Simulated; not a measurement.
# O8S2Cu2, BLYP +U: a self-consistent calculation at fixed positions

Program: an electronic-structure code (development build), plane waves with its own PAW datasets. The cell is a known structure type with other elements put in, at an estimated volume. It was generated, and needn't be a real material.

## Input

Lengths are in Å, energies in eV and positions fractional. Keys for the starting density, mixing and convergence are left out.

```yaml
crystal:
  lattice:
    - [2.7063039, 4.05244712, 0.0]
    - [2.7063039, -4.05244712, 0.0]
    - [0.0, 0.0, -6.3587629]
  atoms:
    - { symbol: O, position: [0.718, 0.772, 0.75] }
    - { symbol: O, position: [0.282, 0.228, 0.25] }
    - { symbol: O, position: [0.772, 0.718, 0.25] }
    - { symbol: O, position: [0.228, 0.282, 0.75] }
    - { symbol: O, position: [0.243, 0.757, 0.978] }
    - { symbol: O, position: [0.757, 0.243, 0.478] }
    - { symbol: O, position: [0.757, 0.243, 0.022] }
    - { symbol: O, position: [0.243, 0.757, 0.522] }
    - { symbol: S, position: [0.354, 0.646, 0.75] }
    - { symbol: S, position: [0.646, 0.354, 0.25] }
    - { symbol: Cu, position: [0.0, 0.0, 0.0] }
    - { symbol: Cu, position: [0.0, 0.0, 0.5] }
kpoints:
  mp_grid: { grid: [4, 4, 3], shift: [0.0, 0.0, 0.0] }
magnetization:
  spin_polarized: false
scf:
  occupations: { method: methfessel_paxton, width: 0.0601 }
  lower_state_search: "off"
hamiltonian:
  pseudopotentials: { kind: paw }
  xc: blyp
  hubbard:
    projectors: all-electron-ortho-atomic
    sites: [{ species: Cu, l: d, u_eff: 6.9 }]
basis:
  ecutwfc: 420
```

## Result

- Free energy: -19620.7003 eV per cell, -1635.0584 eV per atom (its zero depends on the PAW datasets)
- Energy extrapolated to zero smearing: -19620.6991 eV per cell
- Valence electrons: 98
- k-points at the start of the run: 14
- Spin: not polarised

Electrons near each atom are the smooth valence density's integral over a sphere (radii in Å: O 0.95, S 1.32, Cu 1.40). The spheres may overlap, only waves up to 11 Å⁻¹ are summed, and the values aren't ionic charges.

| Atom | Electrons |
|---|---|
| O 1 | 5.71 |
| O 2 | 5.71 |
| O 3 | 5.71 |
| O 4 | 5.71 |
| O 5 | 5.60 |
| O 6 | 5.60 |
| O 7 | 5.60 |
| O 8 | 5.60 |
| S 9 | 7.02 |
| S 10 | 7.02 |
| Cu 11 | 18.79 |
| Cu 12 | 18.79 |

Eigenvalues of the Hubbard occupation matrices (for one spin):

- Cu 11 3d: 0.80 0.98 0.99 1.00 1.00
- Cu 12 3d: 0.80 0.98 0.99 1.00 1.00

Long-wave Fourier components of the smooth valence density, as its integral over the cell times exp(-iG·r), in electrons:

| h k l | d, Å | Re | Im |
|---|---|---|---|
| 0 1 0 | 4.501 | 28.8 | 0.00 |
| 1 0 0 | 4.501 | 28.8 | 0.00 |
| 1 -1 0 | 4.052 | 29.2 | 0.00 |
| 0 1 1 | 3.674 | -7.45 | 0.00 |
| 0 1 -1 | 3.674 | 7.45 | 0.00 |
| 1 0 1 | 3.674 | 7.45 | 0.00 |
| 1 0 -1 | 3.674 | -7.45 | 0.00 |
| 1 -1 1 | 3.417 | -11.2 | 0.00 |
| 1 -1 -1 | 3.417 | 11.2 | 0.00 |
| 0 0 2 | 3.179 | 24.2 | 0.00 |
| 1 1 0 | 2.706 | 30.9 | 0.00 |
| 0 1 2 | 2.597 | 30.4 | 0.00 |
| 0 1 -2 | 2.597 | 30.4 | 0.00 |
| 1 0 2 | 2.597 | 30.4 | 0.00 |

This state isn't known to be the ground state.
